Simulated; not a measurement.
# Pb3Ti3O9, PBE: a self-consistent calculation at fixed positions

Program: an electronic-structure code (development build), plane waves with its own PAW datasets. The cell is a slab in vacuum. It was generated, and needn't be a real material.

## Input

Lengths are in Å, energies in eV and positions fractional. Keys for the starting density, mixing and convergence are left out.

```yaml
crystal:
  lattice:
    - [3.968677, 0.0, 0.0]
    - [0.000407, 4.048577, 0.0]
    - [0.0, 0.0, 23.6803]
  atoms:
    - { symbol: Pb, position: [0.009553, 0.99127, 0.045315] }
    - { symbol: Pb, position: [0.011398, 0.995003, 0.206512] }
    - { symbol: Pb, position: [0.000559, 0.000443, 0.377552] }
    - { symbol: Ti, position: [0.50528, 0.51684, 0.125178] }
    - { symbol: Ti, position: [0.504242, 0.533982, 0.292131] }
    - { symbol: Ti, position: [0.510284, 0.518125, 0.461359] }
    - { symbol: O, position: [0.505394, 0.071473, 0.126457] }
    - { symbol: O, position: [0.495929, 0.059096, 0.292368] }
    - { symbol: O, position: [0.516347, 0.074051, 0.464274] }
    - { symbol: O, position: [0.009437, 0.579759, 0.126659] }
    - { symbol: O, position: [0.006362, 0.56768, 0.292345] }
    - { symbol: O, position: [0.999284, 0.580835, 0.46166] }
    - { symbol: O, position: [0.513262, 0.559857, 0.039759] }
    - { symbol: O, position: [0.499059, 0.560291, 0.207635] }
    - { symbol: O, position: [0.485621, 0.577339, 0.374946] }
kpoints:
  mp_grid: { grid: [5, 5, 1], shift: [0.0, 0.5, 0.0] }
magnetization:
  spin_polarized: false
scf:
  occupations: { method: fermi_dirac }
  lower_state_search: "off"
hamiltonian:
  pseudopotentials: { kind: paw }
  xc: pbe
basis:
  ecutwfc: 420
```

## Result

- Free energy: -48335.2484 eV per cell, -3222.3499 eV per atom (its zero depends on the PAW datasets)
- Energy extrapolated to zero smearing: -48335.2483 eV per cell
- Valence electrons: 132
- k-points at the start of the run: 13
- Spin: not polarised

Electrons near each atom are the smooth valence density's integral over a sphere (radii in Å: Pb 1.40, Ti 1.40, O 0.95). The spheres may overlap, only waves up to 11 Å⁻¹ are summed, and the values aren't ionic charges.

| Atom | Electrons |
|---|---|
| Pb 1 | 11.74 |
| Pb 2 | 11.79 |
| Pb 3 | 11.77 |
| Ti 4 | 11.91 |
| Ti 5 | 11.70 |
| Ti 6 | 11.51 |
| O 7 | 5.70 |
| O 8 | 5.65 |
| O 9 | 5.64 |
| O 10 | 5.69 |
| O 11 | 5.67 |
| O 12 | 5.63 |
| O 13 | 5.53 |
| O 14 | 5.69 |
| O 15 | 5.65 |

Long-wave Fourier components of the smooth valence density, as its integral over the cell times exp(-iG·r), in electrons:

| h k l | d, Å | Re | Im |
|---|---|---|---|
| 0 0 1 | 23.680 | -2.45 | -83.8 |
| 0 0 2 | 11.840 | 0.73 | -1.54 |
| 0 0 3 | 7.893 | -5.41 | -28.8 |
| 0 0 4 | 5.920 | 0.36 | -0.12 |
| 0 0 5 | 4.736 | -10.5 | -17.3 |
| 0 1 0 | 4.049 | -11.1 | 11.3 |
| 0 1 1 | 3.991 | 13.7 | 7.39 |
| 0 1 -1 | 3.991 | -1.29 | -6.48 |
| 1 0 0 | 3.969 | -13.0 | -0.16 |
| 0 0 6 | 3.947 | 2.88 | 13.0 |
| 1 0 1 | 3.914 | 5.31 | 7.16 |
| 1 0 -1 | 3.914 | 6.93 | -8.94 |
| 0 1 2 | 3.831 | -0.66 | -0.82 |
| 0 1 -2 | 3.831 | 0.48 | -0.44 |

This state isn't known to be the ground state.
